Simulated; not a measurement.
# Os4Th2, PBE with spin-orbit coupling: a self-consistent calculation at fixed positions

Program: an electronic-structure code (development build), plane waves with its own PAW datasets. The cell matches entry 1523003 of the Crystallography Open Database, at 1.028 times its volume per atom.

## Input

Lengths are in Å, energies in eV and positions fractional. Keys for the starting density, mixing and convergence are left out.

```yaml
crystal:
  lattice:
    - [0.0, 3.893385, 3.893385]
    - [3.893385, 0.0, 3.893385]
    - [3.893385, 3.893385, 0.0]
  atoms:
    - { symbol: Os, position: [0.625, 0.625, 0.625] }
    - { symbol: Os, position: [0.125, 0.625, 0.625] }
    - { symbol: Os, position: [0.625, 0.625, 0.125] }
    - { symbol: Os, position: [0.625, 0.125, 0.625] }
    - { symbol: Th, position: [0.0, 0.0, 0.0] }
    - { symbol: Th, position: [0.25, 0.25, 0.25] }
kpoints:
  mp_grid: { grid: [4, 4, 4], shift: [0.0, 0.0, 0.0] }
magnetization:
  noncollinear: true
  spin_orbit: true
scf:
  occupations: { method: gaussian, width: 0.0503 }
hamiltonian:
  pseudopotentials: { kind: paw_fr }
  xc: pbe
basis:
  ecutwfc: 420
```

## Result

- Free energy: -72270.8834 eV per cell, -12045.1472 eV per atom (its zero depends on the PAW datasets)
- Energy extrapolated to zero smearing: -72270.8794 eV per cell
- Valence electrons: 88
- k-points at the start of the run: 8
- Spin: spinor wavefunctions, with every site's spin moment under 0.01 μB

Electrons near each atom are the smooth valence density's integral over a sphere (radii in Å: Os 1.40, Th 1.40). The spheres may overlap, only waves up to 11 Å⁻¹ are summed, and the values aren't ionic charges.

| Atom | Electrons |
|---|---|
| Os 1 | 14.88 |
| Os 2 | 14.88 |
| Os 3 | 14.88 |
| Os 4 | 14.88 |
| Th 5 | 8.66 |
| Th 6 | 8.66 |

Long-wave Fourier components of the smooth valence density, as its integral over the cell times exp(-iG·r), in electrons:

| h k l | d, Å | Re | Im |
|---|---|---|---|
| 0 0 1 | 4.496 | -10.3 | 10.3 |
| 0 1 0 | 4.496 | -10.3 | 10.3 |
| 1 0 0 | 4.496 | -10.3 | 10.3 |
| 1 1 1 | 4.496 | -10.3 | -10.3 |
| 0 1 -1 | 2.753 | 6.15 | 0.00 |
| 1 0 -1 | 2.753 | 6.15 | 0.00 |
| 1 1 2 | 2.753 | 6.15 | 0.00 |
| 1 2 1 | 2.753 | 6.15 | 0.00 |
| 1 -1 0 | 2.753 | 6.15 | 0.00 |
| 2 1 1 | 2.753 | 6.15 | 0.00 |
| 0 1 2 | 2.348 | 11.4 | 11.4 |
| 0 2 1 | 2.348 | 11.4 | 11.4 |
| 1 0 2 | 2.348 | 11.4 | 11.4 |
| 1 1 -1 | 2.348 | 11.4 | -11.4 |

This state isn't known to be the ground state.
